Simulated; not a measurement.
# Ce12Al4, a composed functional: a self-consistent calculation at fixed positions

Program: an electronic-structure code (development build), plane waves with its own PAW datasets. The cell is strained, with displaced atoms. It was generated, and needn't be a real material.

## Input

Lengths are in Å, energies in eV and positions fractional. Keys for the starting density, mixing and convergence are left out.

```yaml
crystal:
  lattice:
    - [12.28286037, 0.02657442, 0.00687735]
    - [0.01138233, 5.26690268, -0.01368845]
    - [0.04027658, -0.01747257, 6.75623834]
  atoms:
    - { symbol: Ce, position: [0.65335902, 0.2538984, 0.49166515] }
    - { symbol: Ce, position: [0.34855804, 0.74613527, 0.50582969] }
    - { symbol: Ce, position: [0.18551231, 0.24216863, 0.04209583] }
    - { symbol: Ce, position: [0.81286589, 0.75325121, 0.95836158] }
    - { symbol: Ce, position: [0.4329828, 0.25073648, 0.80010098] }
    - { symbol: Ce, position: [0.56689621, 0.7475271, 0.20670952] }
    - { symbol: Al, position: [0.15860514, 0.25098718, 0.49718523] }
    - { symbol: Al, position: [0.83877513, 0.75486828, 0.49978678] }
    - { symbol: Ce, position: [0.93567458, 0.24870446, 0.23175563] }
    - { symbol: Ce, position: [0.06227427, 0.74681429, 0.78997325] }
    - { symbol: Al, position: [0.68679568, 0.25443263, 0.95351162] }
    - { symbol: Al, position: [0.3098815, 0.74998222, 0.04641159] }
    - { symbol: Ce, position: [0.40289118, 0.25572743, 0.2677573] }
    - { symbol: Ce, position: [0.59873133, 0.75969822, 0.73184199] }
    - { symbol: Ce, position: [0.92961996, 0.25128138, 0.73670412] }
    - { symbol: Ce, position: [0.07109966, 0.7511871, 0.26365037] }
kpoints:
  mp_grid: { grid: [2, 4, 3], shift: [0.5, 0.5, 0.5] }
magnetization:
  spin_polarized: false
scf:
  occupations: { method: gaussian, width: 0.0134 }
  lower_state_search: standard
hamiltonian:
  pseudopotentials: { kind: paw }
  xc: { exchange: r2scan, correlation: pbesol }
basis:
  ecutwfc: 500
```

## Result

- Free energy: -81368.7786 eV per cell, -5085.5487 eV per atom (its zero depends on the PAW datasets)
- Energy extrapolated to zero smearing: -81368.7756 eV per cell
- Valence electrons: 156
- k-points at the start of the run: 12
- Spin: not polarised

Electrons near each atom are the smooth valence density's integral over a sphere (radii in Å: Ce 1.40, Al 1.40). The spheres may overlap, only waves up to 11 Å⁻¹ are summed, and the values aren't ionic charges.

| Atom | Electrons |
|---|---|
| Ce 1 | 9.43 |
| Ce 2 | 9.43 |
| Ce 3 | 9.51 |
| Ce 4 | 9.50 |
| Ce 5 | 9.44 |
| Ce 6 | 9.45 |
| Al 7 | 1.96 |
| Al 8 | 1.96 |
| Ce 9 | 9.46 |
| Ce 10 | 9.48 |
| Al 11 | 2.05 |
| Al 12 | 2.06 |
| Ce 13 | 9.57 |
| Ce 14 | 9.57 |
| Ce 15 | 9.49 |
| Ce 16 | 9.50 |

Long-wave Fourier components of the smooth valence density, as its integral over the cell times exp(-iG·r), in electrons:

| h k l | d, Å | Re | Im |
|---|---|---|---|
| 1 0 0 | 12.283 | -1.15 | 0.30 |
| 0 0 1 | 6.756 | 4.52 | -0.59 |
| 2 0 0 | 6.141 | 19.3 | -0.10 |
| 1 0 1 | 5.936 | 2.88 | -0.65 |
| 1 0 -1 | 5.903 | 21.4 | -0.72 |
| 0 1 0 | 5.267 | 0.11 | -0.01 |
| 1 1 0 | 4.848 | -3.84 | 0.19 |
| 1 -1 0 | 4.833 | 4.61 | 0.32 |
| 2 0 1 | 4.559 | -2.97 | -0.74 |
| 2 0 -1 | 4.530 | -1.98 | -0.53 |
| 0 1 -1 | 4.164 | 4.49 | 0.25 |
| 0 1 1 | 4.143 | -3.13 | 1.05 |
| 3 0 0 | 4.094 | 8.40 | -0.43 |
| 2 1 0 | 4.007 | 16.0 | -0.69 |

This state isn't known to be the ground state.
